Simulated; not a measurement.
# Na2S3Sb2Se, a composed functional: a self-consistent calculation at fixed positions

Program: an electronic-structure code (development build), plane waves with its own PAW datasets. The cell is a crystal's, with a point defect. It was generated, and needn't be a real material.

## Input

Lengths are in Å, energies in eV and positions fractional. Keys for the starting density, mixing and convergence are left out.

```yaml
crystal:
  lattice:
    - [5.833911, 0.029761, -0.113776]
    - [0.022619, 5.900735, 0.018015]
    - [-2.847152, -2.757816, 5.660622]
  atoms:
    - { symbol: Na, position: [0.408429, 0.672976, 0.771637] }
    - { symbol: Na, position: [0.641191, 0.355847, 0.258751] }
    - { symbol: S, position: [0.309322, 0.12441, 0.745806] }
    - { symbol: S, position: [0.688303, 0.863607, 0.287019] }
    - { symbol: Sb, position: [0.097418, 0.89907, 0.233074] }
    - { symbol: Sb, position: [0.889736, 0.083979, 0.722225] }
    - { symbol: Se, position: [0.128248, 0.329074, 0.245274] }
    - { symbol: S, position: [0.887983, 0.702358, 0.762205] }
kpoints:
  mp_grid: { grid: [4, 4, 3], shift: [0.0, 0.5, 0.5] }
magnetization:
  spin_polarized: false
scf:
  occupations: { method: fermi_dirac, width: 0.0157 }
  lower_state_search: "off"
hamiltonian:
  pseudopotentials: { kind: paw }
  xc: { exchange: rpw86, correlation: pbe }
basis:
  ecutwfc: 420
```

## Result

- Free energy: -24316.9934 eV per cell, -3039.6242 eV per atom (its zero depends on the PAW datasets)
- Energy extrapolated to zero smearing: -24316.9934 eV per cell
- Valence electrons: 82
- k-points at the start of the run: 24
- Spin: not polarised

Electrons near each atom are the smooth valence density's integral over a sphere (radii in Å: Na 1.40, S 1.32, Sb 1.40, Se 1.40). The spheres may overlap, only waves up to 11 Å⁻¹ are summed, and the values aren't ionic charges.

| Atom | Electrons |
|---|---|
| Na 1 | 8.27 |
| Na 2 | 8.27 |
| S 3 | 5.37 |
| S 4 | 5.39 |
| Sb 5 | 12.98 |
| Sb 6 | 13.18 |
| Se 7 | 15.09 |
| S 8 | 5.41 |

Long-wave Fourier components of the smooth valence density, as its integral over the cell times exp(-iG·r), in electrons:

| h k l | d, Å | Re | Im |
|---|---|---|---|
| 0 0 1 | 5.613 | -0.64 | -9.39 |
| 0 1 0 | 5.308 | 10.1 | -5.83 |
| 1 0 -1 | 5.188 | 8.50 | 4.43 |
| 1 0 0 | 5.166 | 17.3 | -4.53 |
| 0 1 -1 | 5.136 | 7.85 | -5.13 |
| 1 1 -1 | 4.166 | 0.60 | -8.91 |
| 1 -1 0 | 4.128 | 13.7 | 8.58 |
| 1 1 0 | 3.385 | 12.2 | -3.16 |
| 1 -1 -1 | 3.377 | 11.4 | -0.32 |
| 1 1 -2 | 3.307 | -12.0 | 7.02 |
| 1 -1 1 | 3.276 | -12.3 | -2.98 |
| 0 1 1 | 3.218 | -11.3 | 8.27 |
| 1 0 -2 | 3.157 | -11.3 | 11.0 |
| 1 0 1 | 3.142 | -7.07 | -10.4 |

This state isn't known to be the ground state.
